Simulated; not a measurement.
# Ag4Hg2S3Se, a composed functional: a self-consistent calculation at fixed positions

Program: an electronic-structure code (development build), plane waves with its own PAW datasets. The cell is a crystal's, with a point defect. It was generated, and needn't be a real material.

## Input

Lengths are in Å, energies in eV and positions fractional. Keys for the starting density, mixing and convergence are left out.

```yaml
crystal:
  lattice:
    - [4.172783, 0.038588, 0.006563]
    - [0.07647, 8.105657, 0.027124]
    - [-1.991083, 0.002804, 6.261311]
  atoms:
    - { symbol: Ag, position: [0.627669, 0.151585, 0.40337] }
    - { symbol: Ag, position: [0.381373, 0.647211, 0.088624] }
    - { symbol: Ag, position: [0.378789, 0.844328, 0.596017] }
    - { symbol: Ag, position: [0.617485, 0.34358, 0.906824] }
    - { symbol: Hg, position: [0.986692, 0.001146, 0.996095] }
    - { symbol: Hg, position: [0.001168, 0.505988, 0.502576] }
    - { symbol: S, position: [0.204295, 0.366116, 0.228298] }
    - { symbol: Se, position: [0.794345, 0.8681, 0.267992] }
    - { symbol: S, position: [0.790549, 0.628181, 0.765949] }
    - { symbol: S, position: [0.195853, 0.125048, 0.725638] }
kpoints:
  mp_grid: { grid: [5, 3, 3], shift: [0.0, 0.0, 0.5] }
magnetization:
  spin_polarized: false
scf:
  occupations: { method: fermi_dirac }
  lower_state_search: "off"
hamiltonian:
  pseudopotentials: { kind: paw }
  xc:
    exchange: { pbe: { weight: 1.0, kappa: 1.079, mu: 0.2392 } }
    correlation: pbe
total_charge: 2
basis:
  ecutwfc: 420
```

## Result

- Free energy: -66377.6055 eV per cell, -6637.7605 eV per atom (its zero depends on the PAW datasets)
- Energy extrapolated to zero smearing: -66377.4745 eV per cell
- Valence electrons: 148
- k-points at the start of the run: 23
- Spin: not polarised

Electrons near each atom are the smooth valence density's integral over a sphere (radii in Å: Ag 1.40, Hg 1.40, S 1.32, Se 1.40). The spheres may overlap, only waves up to 11 Å⁻¹ are summed, and the values aren't ionic charges.

| Atom | Electrons |
|---|---|
| Ag 1 | 17.88 |
| Ag 2 | 17.86 |
| Ag 3 | 17.89 |
| Ag 4 | 17.82 |
| Hg 5 | 18.54 |
| Hg 6 | 18.51 |
| S 7 | 5.14 |
| Se 8 | 14.96 |
| S 9 | 5.20 |
| S 10 | 5.16 |

Long-wave Fourier components of the smooth valence density, as its integral over the cell times exp(-iG·r), in electrons:

| h k l | d, Å | Re | Im |
|---|---|---|---|
| 0 1 0 | 8.104 | 6.33 | 7.37 |
| 0 0 1 | 6.264 | -0.57 | -8.33 |
| 0 1 1 | 4.973 | 5.78 | -8.08 |
| 0 1 -1 | 4.940 | -5.71 | 4.08 |
| 0 2 0 | 4.052 | 8.22 | 6.62 |
| 1 0 0 | 3.978 | -6.21 | 10.1 |
| 1 0 -1 | 3.938 | -10.8 | 2.08 |
| 1 1 0 | 3.599 | 18.9 | 9.58 |
| 1 1 -1 | 3.564 | 18.8 | -4.54 |
| 1 -1 0 | 3.543 | -14.0 | 5.76 |
| 1 -1 -1 | 3.521 | 22.1 | 8.76 |
| 0 2 1 | 3.413 | -7.27 | 0.16 |
| 0 2 -1 | 3.392 | 8.13 | -0.84 |
| 0 0 2 | 3.132 | 26.8 | 2.01 |

This state isn't known to be the ground state.
